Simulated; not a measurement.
# MnO3Pb, PBEsol +U: a self-consistent calculation at fixed positions

Program: an electronic-structure code (development build), plane waves with its own PAW datasets. The cell is a known structure type with other elements put in, at an estimated volume. It was generated, and needn't be a real material.

## Input

Lengths are in Å, energies in eV and positions fractional. Keys for the starting density, mixing and convergence are left out.

```yaml
crystal:
  lattice:
    - [3.85520483, 0.0, 0.0]
    - [0.0, 3.85520483, 0.0]
    - [0.0, 0.0, 3.85520483]
  atoms:
    - { symbol: Mn, position: [0.0, 0.0, 0.0], spin: 3.0 }
    - { symbol: O, position: [0.5, 0.0, 0.0] }
    - { symbol: O, position: [0.0, 0.5, 0.0] }
    - { symbol: O, position: [0.0, 0.0, 0.5] }
    - { symbol: Pb, position: [0.5, 0.5, 0.5] }
kpoints:
  mp_grid: { grid: [5, 5, 5], shift: [0.0, 0.0, 0.0] }
magnetization:
  spin_polarized: true
scf:
  occupations: { method: fermi_dirac, width: 0.0286 }
hamiltonian:
  pseudopotentials: { kind: paw }
  xc: pbesol
  hubbard:
    projectors: all-electron-ortho-atomic
    sites: [{ species: Mn, l: d, u_eff: 1.92 }]
basis:
  ecutwfc: 420
```

## Result

- Free energy: -17304.3789 eV per cell, -3460.8758 eV per atom (its zero depends on the PAW datasets)
- Energy extrapolated to zero smearing: -17304.3761 eV per cell
- Valence electrons: 47
- k-points at the start of the run: 10
- Spin: collinear
- Total spin moment of the cell: about 3.0 μB

Electrons near each atom are the smooth valence density's integral over a sphere (radii in Å: Mn 1.40, O 0.95, Pb 1.40). The spheres may overlap, only waves up to 11 Å⁻¹ are summed, and the values aren't ionic charges. The spin moments are the program's own, from other spheres that don't overlap.

| Atom | Electrons | Spin moment, μB |
|---|---|---|
| Mn 1 | 15.54 | 2.76 |
| O 2 | 5.64 | -0.05 |
| O 3 | 5.64 | -0.05 |
| O 4 | 5.64 | -0.05 |
| Pb 5 | 11.79 | -0.03 |

Eigenvalues of the Hubbard occupation matrices (spin up; spin down):

- Mn 1 3d: 0.58 0.58 0.98 0.98 0.98; 0.15 0.15 0.15 0.27 0.27

Long-wave Fourier components of the smooth valence density, as its integral over the cell times exp(-iG·r), in electrons:

| h k l | d, Å | Re | Im |
|---|---|---|---|
| 0 0 1 | 3.855 | 7.40 | 0.00 |
| 0 1 0 | 3.855 | 7.40 | 0.00 |
| 1 0 0 | 3.855 | 7.40 | 0.00 |
| 0 1 1 | 2.726 | 12.1 | 0.00 |
| 0 1 -1 | 2.726 | 12.1 | 0.00 |
| 1 0 1 | 2.726 | 12.1 | 0.00 |
| 1 0 -1 | 2.726 | 12.1 | 0.00 |
| 1 1 0 | 2.726 | 12.1 | 0.00 |
| 1 -1 0 | 2.726 | 12.1 | 0.00 |
| 1 1 1 | 2.226 | -7.20 | 0.00 |
| 1 1 -1 | 2.226 | -7.20 | 0.00 |
| 1 -1 1 | 2.226 | -7.20 | 0.00 |
| 1 -1 -1 | 2.226 | -7.20 | 0.00 |
| 0 0 2 | 1.928 | 19.7 | 0.00 |

This state isn't known to be the ground state.
